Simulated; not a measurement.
# Mo4Ir4K4, a composed functional: a self-consistent calculation at fixed positions

Program: an electronic-structure code (development build), plane waves with its own PAW datasets. The cell is a known structure type with other elements put in, at an estimated volume. It was generated, and needn't be a real material.

## Input

Lengths are in Å, energies in eV and positions fractional. Keys for the starting density, mixing and convergence are left out.

```yaml
crystal:
  lattice:
    - [7.12278194, 0.0, 0.0]
    - [0.0, 4.29487817, 0.0]
    - [0.0, 0.0, 8.17804563]
  atoms:
    - { symbol: Mo, position: [0.9746, 0.25, 0.6787] }
    - { symbol: Mo, position: [0.5254, 0.75, 0.1787] }
    - { symbol: Mo, position: [0.4746, 0.25, 0.8213] }
    - { symbol: Mo, position: [0.0254, 0.75, 0.3213] }
    - { symbol: Ir, position: [0.355, 0.25, 0.4382] }
    - { symbol: Ir, position: [0.145, 0.75, 0.9382] }
    - { symbol: Ir, position: [0.855, 0.25, 0.0618] }
    - { symbol: Ir, position: [0.645, 0.75, 0.5618] }
    - { symbol: K, position: [0.7389, 0.25, 0.3753] }
    - { symbol: K, position: [0.7611, 0.75, 0.8753] }
    - { symbol: K, position: [0.2389, 0.25, 0.1247] }
    - { symbol: K, position: [0.2611, 0.75, 0.6247] }
kpoints:
  mp_grid: { grid: [3, 4, 3], shift: [0.5, 0.5, 0.0] }
magnetization:
  spin_polarized: false
scf:
  occupations: { method: fermi_dirac, width: 0.1389 }
  lower_state_search: "off"
hamiltonian:
  pseudopotentials: { kind: paw }
  xc: { exchange: r2scan, correlation: pbesol }
basis:
  ecutwfc: 500
```

## Result

- Free energy: -73899.4323 eV per cell, -6158.2860 eV per atom (its zero depends on the PAW datasets)
- Energy extrapolated to zero smearing: -73898.7805 eV per cell
- Valence electrons: 160
- k-points at the start of the run: 8
- Spin: not polarised

Electrons near each atom are the smooth valence density's integral over a sphere (radii in Å: Mo 1.40, Ir 1.40, K 1.40). The spheres may overlap, only waves up to 11 Å⁻¹ are summed, and the values aren't ionic charges.

| Atom | Electrons |
|---|---|
| Mo 1 | 12.13 |
| Mo 2 | 12.13 |
| Mo 3 | 12.13 |
| Mo 4 | 12.13 |
| Ir 5 | 15.76 |
| Ir 6 | 15.76 |
| Ir 7 | 15.76 |
| Ir 8 | 15.76 |
| K 9 | 8.31 |
| K 10 | 8.31 |
| K 11 | 8.31 |
| K 12 | 8.31 |

Long-wave Fourier components of the smooth valence density, as its integral over the cell times exp(-iG·r), in electrons:

| h k l | d, Å | Re | Im |
|---|---|---|---|
| 1 0 1 | 5.371 | 14.5 | 0.00 |
| 1 0 -1 | 5.371 | 14.5 | 0.00 |
| 0 0 2 | 4.089 | 11.6 | 0.00 |
| 0 1 1 | 3.802 | -1.59 | 0.00 |
| 0 1 -1 | 3.802 | 1.59 | 0.00 |
| 2 0 0 | 3.561 | -0.62 | 0.00 |
| 1 0 2 | 3.546 | 7.08 | 0.00 |
| 1 0 -2 | 3.546 | -7.08 | 0.00 |
| 1 1 1 | 3.354 | 14.5 | 0.00 |
| 1 1 -1 | 3.354 | 14.5 | 0.00 |
| 1 -1 1 | 3.354 | -14.5 | 0.00 |
| 1 -1 -1 | 3.354 | -14.5 | 0.00 |
| 2 0 1 | 3.265 | 4.36 | 0.00 |
| 2 0 -1 | 3.265 | -4.36 | 0.00 |

This state isn't known to be the ground state.
